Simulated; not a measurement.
# Nb4Pt4Si4, PBE: a self-consistent calculation at fixed positions

Program: an electronic-structure code (development build), plane waves with its own PAW datasets. The cell is a slab in vacuum. It was generated, and needn't be a real material.

## Input

Lengths are in Å, energies in eV and positions fractional. Keys for the starting density, mixing and convergence are left out.

```yaml
crystal:
  lattice:
    - [3.876472, 0.0, 0.0]
    - [-0.029554, -6.469449, 0.0]
    - [0.0, 0.0, 14.862208]
  atoms:
    - { symbol: Nb, position: [0.267795, 0.035421, 0.213398] }
    - { symbol: Nb, position: [0.744789, 0.468287, 0.460665] }
    - { symbol: Nb, position: [0.255064, 0.540185, 0.290621] }
    - { symbol: Nb, position: [0.741716, 0.974195, 0.039812] }
    - { symbol: Pt, position: [0.242674, 0.154554, 0.401748] }
    - { symbol: Pt, position: [0.747583, 0.347866, 0.157848] }
    - { symbol: Pt, position: [0.244573, 0.659096, 0.090427] }
    - { symbol: Pt, position: [0.75355, 0.851196, 0.346932] }
    - { symbol: Si, position: [0.239168, 0.768616, 0.441971] }
    - { symbol: Si, position: [0.745728, 0.723915, 0.188596] }
    - { symbol: Si, position: [0.254681, 0.259189, 0.056273] }
    - { symbol: Si, position: [0.740702, 0.224824, 0.309172] }
kpoints:
  mp_grid: { grid: [5, 3, 1], shift: [0.5, 0.5, 0.0] }
magnetization:
  spin_polarized: false
scf:
  occupations: { method: fermi_dirac }
  lower_state_search: "off"
hamiltonian:
  pseudopotentials: { kind: paw }
  xc: pbe
basis:
  ecutwfc: 420
```

## Result

- Free energy: -70846.6509 eV per cell, -5903.8876 eV per atom (its zero depends on the PAW datasets)
- Energy extrapolated to zero smearing: -70846.4767 eV per cell
- Valence electrons: 140
- k-points at the start of the run: 8
- Spin: not polarised

Electrons near each atom are the smooth valence density's integral over a sphere (radii in Å: Nb 1.40, Pt 1.40, Si 1.40). The spheres may overlap, only waves up to 11 Å⁻¹ are summed, and the values aren't ionic charges.

| Atom | Electrons |
|---|---|
| Nb 1 | 11.28 |
| Nb 2 | 11.07 |
| Nb 3 | 11.26 |
| Nb 4 | 11.10 |
| Pt 5 | 17.12 |
| Pt 6 | 17.22 |
| Pt 7 | 17.02 |
| Pt 8 | 17.25 |
| Si 9 | 3.54 |
| Si 10 | 3.90 |
| Si 11 | 3.45 |
| Si 12 | 4.06 |

Long-wave Fourier components of the smooth valence density, as the integral over the cell of the density times exp(-iG·r), in electrons:

| h k l | d, Å | Re | Im |
|---|---|---|---|
| 0 0 1 | 14.862 | -0.20 | -89.2 |
| 0 0 2 | 7.431 | 0.12 | 1.42 |
| 0 1 0 | 6.469 | 0.96 | -0.03 |
| 0 1 1 | 5.932 | -0.69 | 5.75 |
| 0 1 -1 | 5.932 | 0.45 | 7.48 |
| 0 0 3 | 4.954 | 2.39 | -36.3 |
| 0 1 2 | 4.879 | -0.07 | 14.6 |
| 0 1 -2 | 4.879 | -0.67 | -11.8 |
| 0 1 3 | 3.933 | 20.9 | 15.7 |
| 0 1 -3 | 3.933 | 18.4 | 16.8 |
| 1 0 0 | 3.876 | -0.92 | -0.45 |
| 1 0 1 | 3.751 | -3.74 | 0.39 |
| 1 0 -1 | 3.751 | 2.05 | -1.30 |
| 0 0 4 | 3.716 | -17.8 | -1.20 |

This state isn't known to be the ground state.
